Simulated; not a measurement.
# Co5Gd, PBE +U: a self-consistent calculation at fixed positions

Program: an electronic-structure code (development build), plane waves with its own PAW datasets. The cell is strained, with displaced atoms. It was generated, and needn't be a real material.

## Input

Lengths are in Å, energies in eV and positions fractional. Keys for the starting density, mixing and convergence are left out.

```yaml
crystal:
  lattice:
    - [2.459598, 4.36912, 0.011132]
    - [-2.578588, 4.437819, 0.004723]
    - [0.00513, 0.007328, 4.072714]
  atoms:
    - { symbol: Co, position: [0.513227, 0.497276, 0.498543], spin: 3.0 }
    - { symbol: Co, position: [0.484275, 0.997491, 0.506449], spin: 3.0 }
    - { symbol: Co, position: [0.003675, 0.508485, 0.486556], spin: 3.0 }
    - { symbol: Co, position: [0.333111, 0.329277, 0.995895], spin: 3.0 }
    - { symbol: Co, position: [0.666468, 0.676804, 0.002605], spin: 3.0 }
    - { symbol: Gd, position: [0.004716, 0.987847, 0.999453], spin: 7.0 }
kpoints:
  mp_grid: { grid: [4, 4, 5], shift: [0.0, 0.5, 0.5] }
magnetization:
  spin_polarized: true
scf:
  occupations: { method: fermi_dirac, width: 0.0456 }
hamiltonian:
  pseudopotentials: { kind: paw }
  xc: pbe
  hubbard:
    projectors: all-electron-ortho-atomic
    sites:
      - { species: Co, l: d, u_eff: 4.91 }
      - { species: Gd, l: f, u_eff: 7.45 }
basis:
  ecutwfc: 420
```

## Result

- Free energy: -34950.9217 eV per cell, -5825.1536 eV per atom (its zero depends on the PAW datasets)
- Energy extrapolated to zero smearing: -34950.9123 eV per cell
- Valence electrons: 103
- k-points at the start of the run: 40
- Spin: collinear
- Total spin moment of the cell: about -1.8 μB

Electrons near each atom are the smooth valence density's integral over a sphere (radii in Å: Co 1.39, Gd 1.40). The spheres may overlap, only waves up to 11 Å⁻¹ are summed, and the values aren't ionic charges. The spin moments are the program's own, from other spheres that don't overlap.

| Atom | Electrons | Spin moment, μB |
|---|---|---|
| Co 1 | 16.70 | -1.90 |
| Co 2 | 16.72 | -1.89 |
| Co 3 | 16.72 | -1.85 |
| Co 4 | 16.68 | -1.87 |
| Co 5 | 16.71 | -1.85 |
| Gd 6 | 15.77 | 7.25 |

Long-wave Fourier components of the smooth valence density, as its integral over the cell times exp(-iG·r), in electrons:

| h k l | d, Å | Re | Im |
|---|---|---|---|
| 0 1 0 | 4.424 | -14.6 | 2.06 |
| 1 1 0 | 4.402 | -16.8 | -0.61 |
| 1 0 0 | 4.322 | -15.7 | -0.98 |
| 0 0 1 | 4.073 | -1.28 | -0.58 |
| 0 1 -1 | 2.997 | 10.8 | -1.30 |
| 0 1 1 | 2.996 | 11.8 | 2.03 |
| 1 1 1 | 2.995 | 8.89 | 2.45 |
| 1 1 -1 | 2.984 | 9.52 | 1.61 |
| 1 0 1 | 2.970 | 10.7 | -1.31 |
| 1 0 -1 | 2.958 | 9.70 | 1.64 |
| 1 2 0 | 2.566 | 20.3 | -2.17 |
| 1 -1 0 | 2.518 | 20.0 | -2.87 |
| 2 1 0 | 2.506 | 19.9 | 4.99 |
| 0 2 0 | 2.212 | 26.5 | 1.17 |

A later search on this cell and these settings reached a lower state, so the state above isn't the ground state.
